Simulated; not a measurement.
# I2NC5H3, a composed functional: a self-consistent calculation at fixed positions

Program: an electronic-structure code (development build), plane waves with its own PAW datasets. The cell is strained, with displaced atoms. It was generated, and needn't be a real material.

## Input

Lengths are in Å, energies in eV and positions fractional. Keys for the starting density, mixing and convergence are left out.

```yaml
crystal:
  lattice:
    - [-3.437846, 0.060024, 3.089634]
    - [3.55717, 0.035348, 3.220668]
    - [0.028814, 8.776867, 3.286074]
  atoms:
    - { symbol: I, position: [0.033433, 0.011321, 0.66459] }
    - { symbol: I, position: [0.686202, 0.696686, 0.329791] }
    - { symbol: "N", position: [0.769584, 0.803581, 0.992035] }
    - { symbol: C, position: [0.747771, 0.740381, 0.863924] }
    - { symbol: C, position: [0.635989, 0.621373, 0.123481] }
    - { symbol: C, position: [0.510821, 0.540454, 0.85824] }
    - { symbol: C, position: [0.351393, 0.378898, 0.136556] }
    - { symbol: H, position: [0.502126, 0.486896, 0.752703] }
    - { symbol: H, position: [0.230704, 0.234903, 0.249968] }
    - { symbol: C, position: [0.315256, 0.352127, 0.993737] }
    - { symbol: H, position: [0.181396, 0.160135, 0.002122] }
kpoints:
  mp_grid: { grid: [4, 4, 2], shift: [0.5, 0.0, 0.0] }
magnetization:
  spin_polarized: false
scf:
  occupations: { method: fermi_dirac }
  lower_state_search: "off"
hamiltonian:
  pseudopotentials: { kind: paw }
  xc: { exchange: r2scan, correlation: pbe }
basis:
  ecutwfc: 500
```

## Result

- Free energy: -16744.0207 eV per cell, -1522.1837 eV per atom (its zero depends on the PAW datasets)
- Energy extrapolated to zero smearing: -16744.0207 eV per cell
- Valence electrons: 62
- k-points at the start of the run: 16
- Spin: not polarised

Electrons near each atom are the smooth valence density's integral over a sphere (radii in Å: I 1.40, N 1.02, C 1.06, H 0.66). The spheres may overlap, only waves up to 11 Å⁻¹ are summed, and the values aren't ionic charges.

| Atom | Electrons |
|---|---|
| I 1 | 15.19 |
| I 2 | 15.13 |
| N 3 | 5.62 |
| C 4 | 4.69 |
| C 5 | 4.45 |
| C 6 | 4.68 |
| C 7 | 4.31 |
| H 8 | 0.87 |
| H 9 | 0.87 |
| C 10 | 4.68 |
| H 11 | 0.95 |

Long-wave Fourier components of the smooth valence density, as its integral over the cell times exp(-iG·r), in electrons:

| h k l | d, Å | Re | Im |
|---|---|---|---|
| 0 0 1 | 8.726 | 3.66 | 0.38 |
| 0 1 1 | 4.624 | -1.93 | 12.9 |
| 0 1 0 | 4.583 | 0.42 | 15.2 |
| 1 0 1 | 4.475 | 0.21 | 13.2 |
| 1 0 0 | 4.415 | -0.28 | 12.0 |
| 0 0 2 | 4.363 | -8.24 | 0.14 |
| 0 1 2 | 3.722 | -15.8 | -16.9 |
| 0 1 -1 | 3.658 | -15.5 | -15.2 |
| 1 0 2 | 3.655 | -16.3 | -16.7 |
| 1 0 -1 | 3.560 | -16.1 | -14.5 |
| 1 -1 0 | 3.496 | 41.0 | 1.04 |
| 1 -1 1 | 3.254 | 4.37 | 2.24 |
| 1 -1 -1 | 3.236 | 0.76 | 1.75 |
| 1 1 1 | 3.152 | -9.42 | 24.2 |

This state isn't known to be the ground state.
